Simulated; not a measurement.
# Cr2Sb2, r2SCAN: a self-consistent calculation at fixed positions

Program: an electronic-structure code (development build), plane waves with its own PAW datasets. The cell is a known structure type with other elements put in, at an estimated volume. It was generated, and needn't be a real material.

## Input

Lengths are in Å, energies in eV and positions fractional. Keys for the starting density, mixing and convergence are left out.

```yaml
crystal:
  lattice:
    - [5.4989177, 2.74945885, 2.74945885]
    - [2.74945885, 5.4989177, 2.74945885]
    - [2.74945885, 2.74945885, 5.4989177]
  atoms:
    - { symbol: Cr, position: [0.0, 0.0, 0.0], spin: 3.0 }
    - { symbol: Cr, position: [0.5, 0.5, 0.5], spin: 3.0 }
    - { symbol: Sb, position: [0.25, 0.25, 0.25] }
    - { symbol: Sb, position: [0.75, 0.75, 0.75] }
kpoints:
  mp_grid: { grid: [5, 5, 5], shift: [0.0, 0.0, 0.0] }
magnetization:
  spin_polarized: true
scf:
  occupations: { method: fermi_dirac }
hamiltonian:
  pseudopotentials: { kind: paw }
  xc: r2scan
basis:
  ecutwfc: 500
```

## Result

- Free energy: -19763.5226 eV per cell, -4940.8806 eV per atom (its zero depends on the PAW datasets)
- Energy extrapolated to zero smearing: -19763.4925 eV per cell
- Valence electrons: 58
- k-points at the start of the run: 19
- Spin: collinear
- Total spin moment of the cell: about 6.2 μB

Electrons near each atom are the smooth valence density's integral over a sphere (radii in Å: Cr 1.40, Sb 1.40). The spheres may overlap, only waves up to 11 Å⁻¹ are summed, and the values aren't ionic charges. The spin moments are the program's own, from other spheres that don't overlap.

| Atom | Electrons | Spin moment, μB |
|---|---|---|
| Cr 1 | 13.15 | 3.26 |
| Cr 2 | 13.15 | 3.26 |
| Sb 3 | 13.32 | -0.23 |
| Sb 4 | 13.32 | -0.23 |

Long-wave Fourier components of the smooth valence density, as the integral over the cell of the density times exp(-iG·r), in electrons:

| h k l | d, Å | Re | Im |
|---|---|---|---|
| 2 2 2 | 3.175 | 0.80 | 0.00 |
| 0 1 1 | 3.175 | 0.79 | 0.00 |
| 1 0 1 | 3.175 | 0.79 | 0.00 |
| 1 1 0 | 3.175 | 0.79 | 0.00 |
| 1 1 2 | 2.749 | 34.1 | 0.00 |
| 1 2 1 | 2.749 | 34.1 | 0.00 |
| 2 1 1 | 2.749 | 34.1 | 0.00 |
| 1 -1 0 | 1.944 | 24.2 | 0.00 |
| 2 3 3 | 1.944 | 24.2 | 0.00 |
| 3 3 2 | 1.944 | 24.2 | 0.00 |
| 0 1 -1 | 1.944 | 24.2 | 0.00 |
| 1 0 -1 | 1.944 | 24.2 | 0.00 |
| 3 2 3 | 1.944 | 24.2 | 0.00 |
| 3 4 3 | 1.658 | 1.55 | 0.00 |

This state isn't known to be the ground state.
